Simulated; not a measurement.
# Sc2Ge2Au2, PBE0: a self-consistent calculation at fixed positions

Program: an electronic-structure code (development build), plane waves with its own PAW datasets. The cell is strained, with displaced atoms. It was generated, and needn't be a real material.

## Input

Lengths are in Å, energies in eV and positions fractional. Keys for the starting density, mixing and convergence are left out.

```yaml
crystal:
  lattice:
    - [2.184196, 3.832447, 0.005274]
    - [-2.172587, 3.825744, 0.010942]
    - [-0.009007, 0.014877, 6.929248]
  atoms:
    - { symbol: Sc, position: [0.998526, 0.012909, 0.975305] }
    - { symbol: Sc, position: [0.949863, 0.990355, 0.497343] }
    - { symbol: Ge, position: [0.253628, 0.298948, 0.304068] }
    - { symbol: Ge, position: [0.656716, 0.692445, 0.805542] }
    - { symbol: Au, position: [0.407219, 0.358025, 0.689683] }
    - { symbol: Au, position: [0.689363, 0.689784, 0.229828] }
kpoints:
  mp_grid: { grid: [3, 3, 2], shift: [0, 0, 0] }
magnetization:
  spin_polarized: false
scf:
  occupations: { method: fermi_dirac }
hamiltonian:
  pseudopotentials: { kind: paw }
  xc: pbe0
basis:
  ecutwfc: 420
```

## Result

The hybrid ran on the mesh above. Its free energy and density were then corrected to a 5×5×3 mesh, by adding the change that a PBE run showed between the two meshes.

- Free energy: -39165.6653 eV per cell, -6527.6109 eV per atom (its zero depends on the PAW datasets)
- Valence electrons: 88
- k-points at the start of the run: 10
- Spin: not polarised

Electrons near each atom are the smooth valence density's integral over a sphere (radii in Å: Sc 1.40, Ge 1.40, Au 1.40). The spheres may overlap, only waves up to 11 Å⁻¹ are summed, and the values aren't ionic charges.

| Atom | Electrons |
|---|---|
| Sc 1 | 9.38 |
| Sc 2 | 9.55 |
| Ge 3 | 13.41 |
| Ge 4 | 13.18 |
| Au 5 | 18.14 |
| Au 6 | 18.15 |

Long-wave Fourier components of the smooth valence density, as the integral over the cell of the density times exp(-iG·r), in electrons:

| h k l | d, Å | Re | Im |
|---|---|---|---|
| 0 0 1 | 6.929 | -4.22 | 0.19 |
| 1 1 0 | 3.829 | -11.1 | 1.19 |
| 1 0 0 | 3.792 | -8.61 | 5.86 |
| 0 1 0 | 3.782 | -6.23 | 1.77 |
| 0 0 2 | 3.465 | -24.7 | 3.45 |
| 1 1 1 | 3.357 | -9.62 | 2.03 |
| 1 1 -1 | 3.345 | 9.36 | -27.7 |
| 1 0 -1 | 3.327 | 1.14 | 17.7 |
| 1 0 1 | 3.326 | 2.28 | -0.97 |
| 0 1 1 | 3.326 | 4.89 | 8.48 |
| 0 1 -1 | 3.313 | -0.77 | 13.0 |
| 1 1 2 | 2.575 | 34.9 | -1.34 |
| 1 1 -2 | 2.564 | 18.7 | 9.88 |
| 0 1 2 | 2.560 | 20.0 | 0.18 |

This state isn't known to be the ground state.
